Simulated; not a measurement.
# O6Cu2Sn2, PBEsol: a self-consistent calculation at fixed positions

Program: an electronic-structure code (development build), plane waves with its own PAW datasets. The cell is a known structure type with other elements put in, at an estimated volume. It was generated, and needn't be a real material.

## Input

Lengths are in Å, energies in eV and positions fractional. Keys for the starting density, mixing and convergence are left out.

```yaml
crystal:
  lattice:
    - [2.54653, 4.410719, 0.0]
    - [-2.54653, 4.410719, 0.0]
    - [0.0, -2.940476, 4.971727]
  atoms:
    - { symbol: O, position: [0.5621, 0.9638, 0.7149] }
    - { symbol: O, position: [0.189, 0.5621, 0.7149] }
    - { symbol: O, position: [0.9638, 0.189, 0.7149] }
    - { symbol: O, position: [0.4379, 0.0362, 0.2851] }
    - { symbol: O, position: [0.811, 0.4379, 0.2851] }
    - { symbol: O, position: [0.0362, 0.811, 0.2851] }
    - { symbol: Cu, position: [0.36694, 0.36694, 0.10082] }
    - { symbol: Cu, position: [0.63306, 0.63306, 0.89918] }
    - { symbol: Sn, position: [0.15927, 0.15927, 0.47781] }
    - { symbol: Sn, position: [0.84073, 0.84073, 0.52219] }
kpoints:
  mp_grid: { grid: [4, 4, 4], shift: [0.0, 0.0, 0.0] }
magnetization:
  spin_polarized: false
scf:
  occupations: { method: cold, width: 0.0471 }
  lower_state_search: "off"
hamiltonian:
  pseudopotentials: { kind: paw }
  xc: pbesol
basis:
  ecutwfc: 420
```

## Result

- Free energy: -28432.9648 eV per cell, -2843.2965 eV per atom (its zero depends on the PAW datasets)
- Energy extrapolated to zero smearing: -28432.9639 eV per cell
- Valence electrons: 102
- k-points at the start of the run: 14
- Spin: not polarised

Electrons near each atom are the smooth valence density's integral over a sphere (radii in Å: O 0.95, Cu 1.40, Sn 1.40). The spheres may overlap, only waves up to 11 Å⁻¹ are summed, and the values aren't ionic charges.

| Atom | Electrons |
|---|---|
| O 1 | 5.81 |
| O 2 | 5.81 |
| O 3 | 5.81 |
| O 4 | 5.81 |
| O 5 | 5.81 |
| O 6 | 5.81 |
| Cu 7 | 18.14 |
| Cu 8 | 18.14 |
| Sn 9 | 14.06 |
| Sn 10 | 14.06 |

Long-wave Fourier components of the smooth valence density, as its integral over the cell times exp(-iG·r), in electrons:

| h k l | d, Å | Re | Im |
|---|---|---|---|
| 0 0 1 | 4.972 | -1.62 | 0.00 |
| 0 1 0 | 4.230 | -6.40 | 0.00 |
| 1 0 0 | 4.230 | -6.40 | 0.00 |
| 1 1 -1 | 4.230 | -6.40 | 0.00 |
| 0 1 -1 | 3.796 | -15.2 | 0.00 |
| 1 0 -1 | 3.796 | -15.2 | 0.00 |
| 1 1 0 | 3.796 | -15.2 | 0.00 |
| 0 1 1 | 2.848 | -35.8 | 0.00 |
| 1 0 1 | 2.848 | -35.8 | 0.00 |
| 1 1 -2 | 2.848 | -35.8 | 0.00 |
| 1 -1 0 | 2.546 | 29.9 | 0.00 |
| 1 2 -1 | 2.546 | 29.9 | 0.00 |
| 2 1 -1 | 2.546 | 29.9 | 0.00 |
| 0 0 2 | 2.486 | -0.03 | 0.00 |

This state isn't known to be the ground state.
